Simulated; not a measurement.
# Nd2Lu2S6, PBE: a self-consistent calculation at fixed positions

Program: an electronic-structure code (development build), plane waves with its own PAW datasets. The cell is a known structure type with other elements put in, at an estimated volume. It was generated, and needn't be a real material.

## Input

Lengths are in Å, energies in eV and positions fractional. Keys for the starting density, mixing and convergence are left out.

```yaml
crystal:
  lattice:
    - [3.84108595, 0.0, 0.0]
    - [1.92054297, -6.25092374, 0.0]
    - [0.0, 0.0, -9.47944191]
  atoms:
    - { symbol: Nd, position: [0.74841, 0.50318, 0.75], spin: 3.0 }
    - { symbol: Nd, position: [0.25159, 0.49682, 0.25], spin: 3.0 }
    - { symbol: Lu, position: [0.0, 0.0, 0.0], spin: 0.0 }
    - { symbol: Lu, position: [0.0, 0.0, 0.5], spin: 0.0 }
    - { symbol: S, position: [0.35586, 0.28828, 0.93729], spin: 0.0 }
    - { symbol: S, position: [0.64414, 0.71172, 0.43729], spin: 0.0 }
    - { symbol: S, position: [0.64414, 0.71172, 0.06271], spin: 0.0 }
    - { symbol: S, position: [0.35586, 0.28828, 0.56271], spin: 0.0 }
    - { symbol: S, position: [0.08739, 0.82522, 0.75], spin: 0.0 }
    - { symbol: S, position: [0.91261, 0.17478, 0.25], spin: 0.0 }
kpoints:
  mp_grid: { grid: [5, 3, 2], shift: [0.5, 0.0, 0.0] }
magnetization:
  spin_polarized: true
scf:
  occupations: { method: fermi_dirac }
hamiltonian:
  pseudopotentials: { kind: paw }
  xc: pbe
basis:
  ecutwfc: 420
```

## Result

- Free energy: -49559.5447 eV per cell, -4955.9545 eV per atom (its zero depends on the PAW datasets)
- Energy extrapolated to zero smearing: -49559.4898 eV per cell
- Valence electrons: 114
- k-points at the start of the run: 16 (the crystal's symmetry wasn't imposed)
- Spin: collinear
- Total spin moment of the cell: about 6.0 μB

Electrons near each atom are the smooth valence density's integral over a sphere (radii in Å: Nd 1.40, Lu 1.40, S 1.32). The spheres may overlap, only waves up to 11 Å⁻¹ are summed, and the values aren't ionic charges. The spin moments are the program's own, from other spheres that don't overlap.

| Atom | Electrons | Spin moment, μB |
|---|---|---|
| Nd 1 | 11.45 | 3.04 |
| Nd 2 | 11.45 | 3.04 |
| Lu 3 | 22.89 | 0.00 |
| Lu 4 | 22.89 | 0.00 |
| S 5 | 5.38 | -0.04 |
| S 6 | 5.38 | -0.04 |
| S 7 | 5.38 | -0.04 |
| S 8 | 5.38 | -0.04 |
| S 9 | 5.49 | -0.04 |
| S 10 | 5.49 | -0.04 |

Long-wave Fourier components of the smooth valence density, as its integral over the cell times exp(-iG·r), in electrons:

| h k l | d, Å | Re | Im |
|---|---|---|---|
| 0 1 0 | 6.251 | 22.0 | 0.00 |
| 0 1 1 | 5.218 | -1.81 | 0.00 |
| 0 1 -1 | 5.218 | 1.81 | 0.00 |
| 0 0 2 | 4.740 | 25.6 | 0.00 |
| 0 1 2 | 3.777 | 49.2 | 0.00 |
| 0 1 -2 | 3.777 | 49.2 | 0.00 |
| 1 0 0 | 3.672 | 35.0 | 0.00 |
| 1 1 0 | 3.672 | 35.0 | 0.00 |
| 1 0 1 | 3.424 | -7.70 | 0.00 |
| 1 0 -1 | 3.424 | 7.70 | 0.00 |
| 1 1 1 | 3.424 | 7.70 | 0.00 |
| 1 1 -1 | 3.424 | -7.70 | 0.00 |
| 0 2 0 | 3.126 | 35.3 | 0.00 |
| 0 2 1 | 2.968 | -5.61 | 0.00 |

This state isn't known to be the ground state. An open f shell has many self-consistent states, and a run often ends in a higher one.
